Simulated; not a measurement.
# Ag2Y2, PBE: a self-consistent calculation at fixed positions

Program: an electronic-structure code (development build), plane waves with its own PAW datasets. The cell is strained, with displaced atoms. It was generated, and needn't be a real material.

## Input

Lengths are in Å, energies in eV and positions fractional. Keys for the starting density, mixing and convergence are left out.

```yaml
crystal:
  lattice:
    - [3.686003, -0.002006, -3.675603]
    - [0.003569, 3.691187, 0.005576]
    - [3.680696, 0.009145, 3.670296]
  atoms:
    - { symbol: Ag, position: [0.007572, 0.996447, 0.010893] }
    - { symbol: Ag, position: [0.504798, 0.020007, 0.49609] }
    - { symbol: "Y", position: [0.997605, 0.49786, 0.503605] }
    - { symbol: "Y", position: [0.499927, 0.487124, 0.009058] }
kpoints:
  mp_grid: { grid: [4, 5, 4], shift: [0.0, 0.5, 0.5] }
magnetization:
  spin_polarized: false
scf:
  occupations: { method: fermi_dirac }
  lower_state_search: "off"
hamiltonian:
  pseudopotentials: { kind: paw }
  xc: pbe
basis:
  ecutwfc: 420
```

## Result

- Free energy: -22879.8162 eV per cell, -5719.9540 eV per atom (its zero depends on the PAW datasets)
- Energy extrapolated to zero smearing: -22879.7618 eV per cell
- Valence electrons: 60
- k-points at the start of the run: 40
- Spin: not polarised

Electrons near each atom are the smooth valence density's integral over a sphere (radii in Å: Ag 1.40, Y 1.40). The spheres may overlap, only waves up to 11 Å⁻¹ are summed, and the values aren't ionic charges.

| Atom | Electrons |
|---|---|
| Ag 1 | 18.09 |
| Ag 2 | 18.09 |
| Y 3 | 8.77 |
| Y 4 | 8.78 |

Long-wave Fourier components of the smooth valence density, as the integral over the cell of the density times exp(-iG·r), in electrons:

| h k l | d, Å | Re | Im |
|---|---|---|---|
| 1 0 0 | 5.205 | -0.01 | -0.17 |
| 0 0 1 | 5.198 | -0.04 | -1.82 |
| 0 1 0 | 3.691 | 15.9 | -2.10 |
| 1 0 1 | 3.683 | 15.9 | -1.34 |
| 1 0 -1 | 3.673 | 16.0 | -1.10 |
| 0 1 1 | 3.014 | 0.05 | 0.53 |
| 1 -1 0 | 3.012 | 0.01 | -2.53 |
| 1 1 0 | 3.010 | 0.14 | 1.93 |
| 0 1 -1 | 3.005 | 0.14 | 2.52 |
| 1 1 1 | 2.610 | 31.0 | -2.39 |
| 1 -1 -1 | 2.607 | 31.1 | 0.78 |
| 1 -1 1 | 2.605 | 30.9 | -0.89 |
| 2 0 0 | 2.603 | 31.0 | -1.61 |
| 1 1 -1 | 2.600 | 30.8 | -0.71 |

This state isn't known to be the ground state.
